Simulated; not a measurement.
# O6Tb4, r2SCAN: a self-consistent calculation at fixed positions

Program: an electronic-structure code (development build), plane waves with its own PAW datasets. The cell is a known structure type with other elements put in, at an estimated volume. It was generated, and needn't be a real material.

## Input

Lengths are in Å, energies in eV and positions fractional. Keys for the starting density, mixing and convergence are left out.

```yaml
crystal:
  lattice:
    - [1.95240528, 3.38166361, 6.0208631]
    - [-1.95240528, 3.38166361, 0.0]
    - [1.95240528, 3.38166361, -6.0208631]
  atoms:
    - { symbol: O, position: [0.0, 0.0, 0.0] }
    - { symbol: O, position: [0.5, 0.0, 0.5] }
    - { symbol: O, position: [0.49105, 0.3334, 0.84225] }
    - { symbol: O, position: [0.99105, 0.3334, 0.34225] }
    - { symbol: O, position: [0.00895, 0.6666, 0.65775] }
    - { symbol: O, position: [0.50895, 0.6666, 0.15775] }
    - { symbol: Tb, position: [0.28775, 0.3334, 0.04555] }
    - { symbol: Tb, position: [0.78775, 0.3334, 0.54555] }
    - { symbol: Tb, position: [0.21225, 0.6666, 0.45445] }
    - { symbol: Tb, position: [0.71225, 0.6666, 0.95445] }
kpoints:
  mp_grid: { grid: [3, 5, 3], shift: [0.5, 0.5, 0.5] }
magnetization:
  spin_polarized: true
scf:
  occupations: { method: fermi_dirac }
hamiltonian:
  pseudopotentials: { kind: paw }
  xc: r2scan
basis:
  ecutwfc: 500
```

## Result

- Free energy: -43259.5384 eV per cell, -4325.9538 eV per atom (its zero depends on the PAW datasets)
- Energy extrapolated to zero smearing: -43259.5327 eV per cell
- Valence electrons: 112
- k-points at the start of the run: 23 (the crystal's symmetry wasn't imposed)
- Spin: collinear
- Total spin moment of the cell: about 0.0 μB

Electrons near each atom are the smooth valence density's integral over a sphere (radii in Å: O 0.95, Tb 1.40). The spheres may overlap, only waves up to 11 Å⁻¹ are summed, and the values aren't ionic charges. The spin moments are the program's own, from other spheres that don't overlap.

| Atom | Electrons | Spin moment, μB |
|---|---|---|
| O 1 | 5.59 | 0.00 |
| O 2 | 5.59 | 0.00 |
| O 3 | 5.70 | 0.00 |
| O 4 | 5.70 | 0.00 |
| O 5 | 5.70 | 0.00 |
| O 6 | 5.70 | 0.00 |
| Tb 7 | 16.61 | -5.91 |
| Tb 8 | 16.61 | 5.91 |
| Tb 9 | 16.61 | -5.91 |
| Tb 10 | 16.61 | 5.91 |

Long-wave Fourier components of the smooth valence density, as the integral over the cell of the density times exp(-iG·r), in electrons:

| h k l | d, Å | Re | Im |
|---|---|---|---|
| 1 0 -1 | 6.021 | 0.96 | 0.00 |
| 1 0 1 | 3.382 | -25.0 | 0.00 |
| 0 1 0 | 3.382 | -25.1 | 0.00 |
| 1 1 1 | 3.382 | -25.0 | 0.00 |
| 2 0 -2 | 3.010 | -42.4 | 0.00 |
| 0 0 2 | 2.948 | 40.0 | 0.00 |
| 1 1 -1 | 2.948 | -13.2 | 0.00 |
| 1 -1 -1 | 2.948 | 40.0 | 0.00 |
| 2 0 0 | 2.948 | -13.2 | 0.00 |
| 0 1 2 | 2.948 | -13.2 | 0.00 |
| 2 1 0 | 2.948 | 40.0 | 0.00 |
| 3 0 -1 | 2.248 | 11.9 | 0.00 |
| 1 0 -3 | 2.248 | 41.5 | 0.00 |
| 2 -1 -2 | 2.248 | 41.5 | 0.00 |

This state isn't known to be the ground state. An open f shell has many self-consistent states, and a run often ends in a higher one.
